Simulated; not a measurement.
# SeRb2, r2SCANh: a self-consistent calculation at fixed positions

Program: an electronic-structure code (development build), plane waves with its own PAW datasets. The cell is a known structure type with other elements put in, at an estimated volume. It was generated, and needn't be a real material.

## Input

Lengths are in Å, energies in eV and positions fractional. Keys for the starting density, mixing and convergence are left out.

```yaml
crystal:
  lattice:
    - [0.0, 3.923587, 3.923587]
    - [3.923587, 0.0, 3.923587]
    - [3.923587, 3.923587, 0.0]
  atoms:
    - { symbol: Se, position: [0.0, 0.0, 0.0] }
    - { symbol: Rb, position: [0.25, 0.25, 0.25] }
    - { symbol: Rb, position: [0.75, 0.75, 0.75] }
kpoints:
  mp_grid: { grid: [2, 2, 2], shift: [0, 0, 0] }
magnetization:
  spin_polarized: false
scf:
  occupations: { method: fermi_dirac }
hamiltonian:
  pseudopotentials: { kind: paw }
  xc: r2scanh
basis:
  ecutwfc: 500
```

## Result

The hybrid ran on the mesh above. Its free energy and density were then corrected to a 4×4×4 mesh, by adding the change that an r2SCAN run showed between the two meshes.

- Free energy: -12037.3991 eV per cell, -4012.4664 eV per atom (its zero depends on the PAW datasets)
- Valence electrons: 34
- k-points at the start of the run: 3
- Spin: not polarised

Electrons near each atom are the smooth valence density's integral over a sphere (radii in Å: Se 1.40, Rb 1.40). The spheres may overlap, only waves up to 11 Å⁻¹ are summed, and the values aren't ionic charges.

| Atom | Electrons |
|---|---|
| Se 1 | 15.07 |
| Rb 2 | 7.48 |
| Rb 3 | 7.48 |

Long-wave Fourier components of the smooth valence density, as its integral over the cell times exp(-iG·r), in electrons:

| h k l | d, Å | Re | Im |
|---|---|---|---|
| 0 0 1 | 4.531 | 13.7 | 0.00 |
| 0 1 0 | 4.531 | 13.7 | 0.00 |
| 1 0 0 | 4.531 | 13.7 | 0.00 |
| 1 1 1 | 4.531 | 13.7 | 0.00 |
| 0 1 1 | 3.924 | 1.78 | 0.00 |
| 1 0 1 | 3.924 | 1.78 | 0.00 |
| 1 1 0 | 3.924 | 1.78 | 0.00 |
| 0 1 -1 | 2.774 | 17.8 | 0.00 |
| 1 0 -1 | 2.774 | 17.8 | 0.00 |
| 1 1 2 | 2.774 | 17.8 | 0.00 |
| 1 2 1 | 2.774 | 17.8 | 0.00 |
| 1 -1 0 | 2.774 | 17.8 | 0.00 |
| 2 1 1 | 2.774 | 17.8 | 0.00 |
| 0 1 2 | 2.366 | 8.98 | 0.00 |

This state isn't known to be the ground state.
